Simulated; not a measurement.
# I2N2O6, PBE: a self-consistent calculation at fixed positions

Program: an electronic-structure code (development build), plane waves with its own PAW datasets. The cell is a known structure type with other elements put in, at an estimated volume. It was generated, and needn't be a real material.

## Input

Lengths are in Å, energies in eV and positions fractional. Keys for the starting density, mixing and convergence are left out.

```yaml
crystal:
  lattice:
    - [2.334801, -5.237906, 0.0]
    - [0.0, 3.13932, -4.799132]
    - [7.042769, 0.0, 0.0]
  atoms:
    - { symbol: I, position: [0.0, 0.0, 0.0] }
    - { symbol: I, position: [0.0, 0.5, 0.5] }
    - { symbol: "N", position: [0.5, 0.75, 0.75] }
    - { symbol: "N", position: [0.5, 0.25, 0.25] }
    - { symbol: O, position: [0.986, 0.75, 0.75] }
    - { symbol: O, position: [0.5, 0.236, 0.75] }
    - { symbol: O, position: [0.014, 0.264, 0.75] }
    - { symbol: O, position: [0.014, 0.25, 0.25] }
    - { symbol: O, position: [0.5, 0.764, 0.25] }
    - { symbol: O, position: [0.986, 0.736, 0.25] }
kpoints:
  mp_grid: { grid: [4, 4, 3], shift: [0.5, 0.0, 0.0] }
magnetization:
  spin_polarized: false
scf:
  occupations: { method: cold, width: 0.0348 }
  lower_state_search: "off"
hamiltonian:
  pseudopotentials: { kind: paw }
  xc: pbe
basis:
  ecutwfc: 420
```

## Result

- Free energy: -19163.7273 eV per cell, -1916.3727 eV per atom (its zero depends on the PAW datasets)
- Energy extrapolated to zero smearing: -19163.7284 eV per cell
- Valence electrons: 80
- k-points at the start of the run: 16
- Spin: not polarised

Electrons near each atom are the smooth valence density's integral over a sphere (radii in Å: I 1.40, N 1.02, O 0.95). The spheres may overlap, only waves up to 11 Å⁻¹ are summed, and the values aren't ionic charges.

| Atom | Electrons |
|---|---|
| I 1 | 14.62 |
| I 2 | 14.62 |
| N 3 | 3.94 |
| N 4 | 3.94 |
| O 5 | 5.37 |
| O 6 | 5.37 |
| O 7 | 5.37 |
| O 8 | 5.37 |
| O 9 | 5.37 |
| O 10 | 5.37 |

Long-wave Fourier components of the smooth valence density, as its integral over the cell times exp(-iG·r), in electrons:

| h k l | d, Å | Re | Im |
|---|---|---|---|
| 0 1 1 | 4.383 | 27.3 | 0.00 |
| 1 -1 1 | 4.383 | 27.3 | 0.00 |
| 1 0 0 | 4.383 | 27.3 | 0.00 |
| 1 -1 -1 | 3.399 | 18.7 | 0.00 |
| 0 1 -1 | 3.399 | 18.7 | 0.00 |
| 1 0 2 | 3.399 | 18.7 | 0.00 |
| 0 0 2 | 3.108 | -12.9 | 0.00 |
| 1 1 1 | 2.867 | 16.4 | 0.00 |
| 1 -2 0 | 2.867 | 16.4 | 0.00 |
| 2 -1 1 | 2.867 | 16.4 | 0.00 |
| 1 1 0 | 2.604 | -2.76 | 0.00 |
| 1 1 2 | 2.604 | 2.76 | 0.00 |
| 1 -2 1 | 2.604 | 2.76 | 0.00 |
| 2 -1 2 | 2.604 | -2.76 | 0.00 |

This state isn't known to be the ground state.
